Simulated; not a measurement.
# Cs2Zn2F7, r2SCAN: a self-consistent calculation at fixed positions

Program: an electronic-structure code (development build), plane waves with its own PAW datasets. The cell is a crystal's, with a point defect. It was generated, and needn't be a real material.

## Input

Lengths are in Å, energies in eV and positions fractional. Keys for the starting density, mixing and convergence are left out.

```yaml
crystal:
  lattice:
    - [0.042987, 4.125551, -0.006154]
    - [4.254681, 0.042987, 0.013318]
    - [2.114111, 2.100315, -11.610886]
  atoms:
    - { symbol: Cs, position: [0.336374, 0.293681, 0.373881] }
    - { symbol: Cs, position: [0.514931, 0.50846, 0.994937] }
    - { symbol: Zn, position: [0.146642, 0.116994, 0.809842] }
    - { symbol: Zn, position: [0.945357, 0.927744, 0.182279] }
    - { symbol: F, position: [0.209478, 0.173446, 0.608217] }
    - { symbol: F, position: [0.896871, 0.835922, 0.370724] }
    - { symbol: F, position: [0.082042, 0.516588, 0.827787] }
    - { symbol: F, position: [0.574724, 0.086069, 0.803801] }
    - { symbol: F, position: [0.878629, 0.412499, 0.187751] }
    - { symbol: F, position: [0.42256, 0.899971, 0.197555] }
    - { symbol: F, position: [0.962127, 0.970793, 0.005284] }
kpoints:
  mp_grid: { grid: [5, 4, 2], shift: [0.0, 0.0, 0.5] }
magnetization:
  spin_polarized: false
scf:
  occupations: { method: gaussian, width: 0.0306 }
  lower_state_search: "off"
hamiltonian:
  pseudopotentials: { kind: paw }
  xc: r2scan
basis:
  ecutwfc: 500
```

## Result

- Free energy: -23696.2183 eV per cell, -2154.2017 eV per atom (its zero depends on the PAW datasets)
- Energy extrapolated to zero smearing: -23696.2102 eV per cell
- Valence electrons: 91
- k-points at the start of the run: 20
- Spin: not polarised

Electrons near each atom are the smooth valence density's integral over a sphere (radii in Å: Cs 1.40, Zn 1.40, F 0.96). The spheres may overlap, only waves up to 11 Å⁻¹ are summed, and the values aren't ionic charges.

| Atom | Electrons |
|---|---|
| Cs 1 | 6.71 |
| Cs 2 | 6.76 |
| Zn 3 | 11.88 |
| Zn 4 | 11.18 |
| F 5 | 6.52 |
| F 6 | 6.64 |
| F 7 | 6.77 |
| F 8 | 6.74 |
| F 9 | 6.72 |
| F 10 | 6.73 |
| F 11 | 6.72 |

Long-wave Fourier components of the smooth valence density, as its integral over the cell times exp(-iG·r), in electrons:

| h k l | d, Å | Re | Im |
|---|---|---|---|
| 0 0 1 | 11.614 | 18.6 | -6.57 |
| 0 0 2 | 5.807 | -19.4 | 6.64 |
| 0 1 0 | 4.189 | 20.4 | -7.84 |
| 0 1 1 | 4.180 | 18.9 | 2.34 |
| 1 0 1 | 4.063 | 19.5 | 2.10 |
| 1 0 0 | 4.059 | 18.7 | -7.55 |
| 0 0 3 | 3.871 | -17.9 | -1.14 |
| 0 1 -1 | 3.738 | -13.8 | 4.93 |
| 0 1 2 | 3.719 | -6.71 | -0.79 |
| 1 0 2 | 3.645 | -1.86 | 1.48 |
| 1 0 -1 | 3.636 | -9.56 | 8.54 |
| 0 1 -2 | 3.147 | -9.31 | 6.69 |
| 0 1 3 | 3.128 | -6.00 | 2.22 |
| 1 0 3 | 3.089 | -4.75 | 2.14 |

This state isn't known to be the ground state.
